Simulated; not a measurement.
# Mn4Ge4Y4, PBE: a self-consistent calculation at fixed positions

Program: an electronic-structure code (development build), plane waves with its own PAW datasets. The cell is a slab in vacuum. It was generated, and needn't be a real material.

## Input

Lengths are in Å, energies in eV and positions fractional. Keys for the starting density, mixing and convergence are left out.

```yaml
crystal:
  lattice:
    - [6.734266, 0.0, 0.0]
    - [-0.022107, -4.04505, 0.0]
    - [0.0, 0.0, 24.11487581]
  atoms:
    - { symbol: Mn, position: [0.820671, 0.291421, 0.43007893] }
    - { symbol: Mn, position: [0.645006, 0.737799, 0.61001492] }
    - { symbol: Mn, position: [0.324707, 0.254974, 0.57066193] }
    - { symbol: Mn, position: [0.124893, 0.757124, 0.3978622] }
    - { symbol: Ge, position: [0.697319, 0.245404, 0.54882226] }
    - { symbol: Ge, position: [0.760228, 0.696412, 0.37842614] }
    - { symbol: Ge, position: [0.236033, 0.230026, 0.46839196] }
    - { symbol: Ge, position: [0.25081, 0.733754, 0.63583262] }
    - { symbol: "Y", position: [0.970012, 0.246148, 0.64752047] }
    - { symbol: "Y", position: [0.507361, 0.783624, 0.48475307] }
    - { symbol: "Y", position: [0.474074, 0.248445, 0.35247953] }
    - { symbol: "Y", position: [0.988436, 0.747098, 0.52152429] }
kpoints:
  mp_grid: { grid: [3, 5, 1], shift: [0.0, 0.5, 0.0] }
magnetization:
  spin_polarized: false
scf:
  occupations: { method: fermi_dirac }
  lower_state_search: "off"
hamiltonian:
  pseudopotentials: { kind: paw }
  xc: pbe
efield:
  axis: 3
  dipole_correction: true
  amplitude: 0.173
basis:
  ecutwfc: 420
```

## Result

- Free energy: -48166.3179 eV per cell, -4013.8598 eV per atom (its zero depends on the PAW datasets)
- Energy extrapolated to zero smearing: -48165.9880 eV per cell
- Valence electrons: 160
- k-points at the start of the run: 8
- Spin: not polarised

Electrons near each atom are the smooth valence density's integral over a sphere (radii in Å: Mn 1.40, Ge 1.40, Y 1.40). The spheres may overlap, only waves up to 11 Å⁻¹ are summed, and the values aren't ionic charges.

| Atom | Electrons |
|---|---|
| Mn 1 | 14.59 |
| Mn 2 | 14.27 |
| Mn 3 | 14.44 |
| Mn 4 | 14.16 |
| Ge 5 | 13.24 |
| Ge 6 | 13.34 |
| Ge 7 | 13.15 |
| Ge 8 | 12.97 |
| Y 9 | 8.90 |
| Y 10 | 9.06 |
| Y 11 | 8.85 |
| Y 12 | 8.92 |

Long-wave Fourier components of the smooth valence density, as the integral over the cell of the density times exp(-iG·r), in electrons:

| h k l | d, Å | Re | Im |
|---|---|---|---|
| 0 0 1 | 24.115 | -131 | 3.34 |
| 0 0 2 | 12.057 | 62.4 | -3.67 |
| 0 0 3 | 8.038 | 5.56 | 0.71 |
| 1 0 0 | 6.734 | -1.33 | 1.94 |
| 1 0 1 | 6.486 | 8.99 | -4.18 |
| 1 0 -1 | 6.486 | -6.29 | 0.55 |
| 0 0 4 | 6.029 | -40.3 | 2.76 |
| 1 0 2 | 5.879 | -10.9 | 10.5 |
| 1 0 -2 | 5.879 | 7.97 | -8.77 |
| 1 0 3 | 5.162 | 5.39 | -17.8 |
| 1 0 -3 | 5.162 | -1.99 | 21.4 |
| 0 0 5 | 4.823 | 36.2 | -3.35 |
| 1 0 4 | 4.492 | 4.06 | 18.0 |
| 1 0 -4 | 4.492 | -8.00 | -29.6 |

This state isn't known to be the ground state. Spin polarisation was switched off, and a magnetic state may lie much lower.
